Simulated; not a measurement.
# Fe4Sn4Dy4, a composed functional: a self-consistent calculation at fixed positions

Program: an electronic-structure code (development build), plane waves with its own PAW datasets. The cell is a known structure type with other elements put in, at an estimated volume. It was generated, and needn't be a real material.

## Input

Lengths are in Å, energies in eV and positions fractional. Keys for the starting density, mixing and convergence are left out.

```yaml
crystal:
  lattice:
    - [7.264171, 0.0, 0.0]
    - [0.0, 4.614718, 0.0]
    - [0.0, 0.0, 7.586978]
  atoms:
    - { symbol: Fe, position: [0.161, 0.25, 0.561] }
    - { symbol: Fe, position: [0.339, 0.75, 0.061] }
    - { symbol: Fe, position: [0.661, 0.25, 0.939] }
    - { symbol: Fe, position: [0.839, 0.75, 0.439] }
    - { symbol: Sn, position: [0.83, 0.25, 0.574] }
    - { symbol: Sn, position: [0.67, 0.75, 0.074] }
    - { symbol: Sn, position: [0.33, 0.25, 0.926] }
    - { symbol: Sn, position: [0.17, 0.75, 0.426] }
    - { symbol: Dy, position: [0.026, 0.25, 0.206] }
    - { symbol: Dy, position: [0.474, 0.75, 0.706] }
    - { symbol: Dy, position: [0.526, 0.25, 0.294] }
    - { symbol: Dy, position: [0.974, 0.75, 0.794] }
kpoints:
  mp_grid: { grid: [3, 4, 3], shift: [0.5, 0.0, 0.0] }
magnetization:
  spin_polarized: false
scf:
  occupations: { method: fermi_dirac, width: 0.1034 }
  lower_state_search: "off"
hamiltonian:
  pseudopotentials: { kind: paw }
  xc:
    exchange: { pbe: { weight: 1.0, kappa: 0.96, mu: 0.2215 } }
    correlation: pbesol
basis:
  ecutwfc: 420
```

## Result

- Free energy: -84585.2780 eV per cell, -7048.7732 eV per atom (its zero depends on the PAW datasets)
- Energy extrapolated to zero smearing: -84583.5642 eV per cell
- Valence electrons: 200
- k-points at the start of the run: 12
- Spin: not polarised

Electrons near each atom are the smooth valence density's integral over a sphere (radii in Å: Fe 1.40, Sn 1.40, Dy 1.40). The spheres may overlap, only waves up to 11 Å⁻¹ are summed, and the values aren't ionic charges.

| Atom | Electrons |
|---|---|
| Fe 1 | 15.78 |
| Fe 2 | 15.78 |
| Fe 3 | 15.78 |
| Fe 4 | 15.78 |
| Sn 5 | 12.61 |
| Sn 6 | 12.61 |
| Sn 7 | 12.61 |
| Sn 8 | 12.61 |
| Dy 9 | 17.94 |
| Dy 10 | 17.94 |
| Dy 11 | 17.94 |
| Dy 12 | 17.94 |

Long-wave Fourier components of the smooth valence density, as its integral over the cell times exp(-iG·r), in electrons:

| h k l | d, Å | Re | Im |
|---|---|---|---|
| 1 0 1 | 5.247 | -29.8 | 0.00 |
| 1 0 -1 | 5.247 | -29.8 | 0.00 |
| 0 1 1 | 3.943 | -19.9 | 0.00 |
| 0 1 -1 | 3.943 | 19.9 | 0.00 |
| 0 0 2 | 3.793 | 10.6 | 0.00 |
| 2 0 0 | 3.632 | 11.5 | 0.00 |
| 1 1 1 | 3.465 | 7.81 | 0.00 |
| 1 1 -1 | 3.465 | 7.81 | 0.00 |
| 1 -1 1 | 3.465 | -7.81 | 0.00 |
| 1 -1 -1 | 3.465 | -7.81 | 0.00 |
| 1 0 2 | 3.363 | -8.16 | 0.00 |
| 1 0 -2 | 3.363 | 8.16 | 0.00 |
| 2 0 1 | 3.276 | -13.8 | 0.00 |
| 2 0 -1 | 3.276 | 13.8 | 0.00 |

This state isn't known to be the ground state.
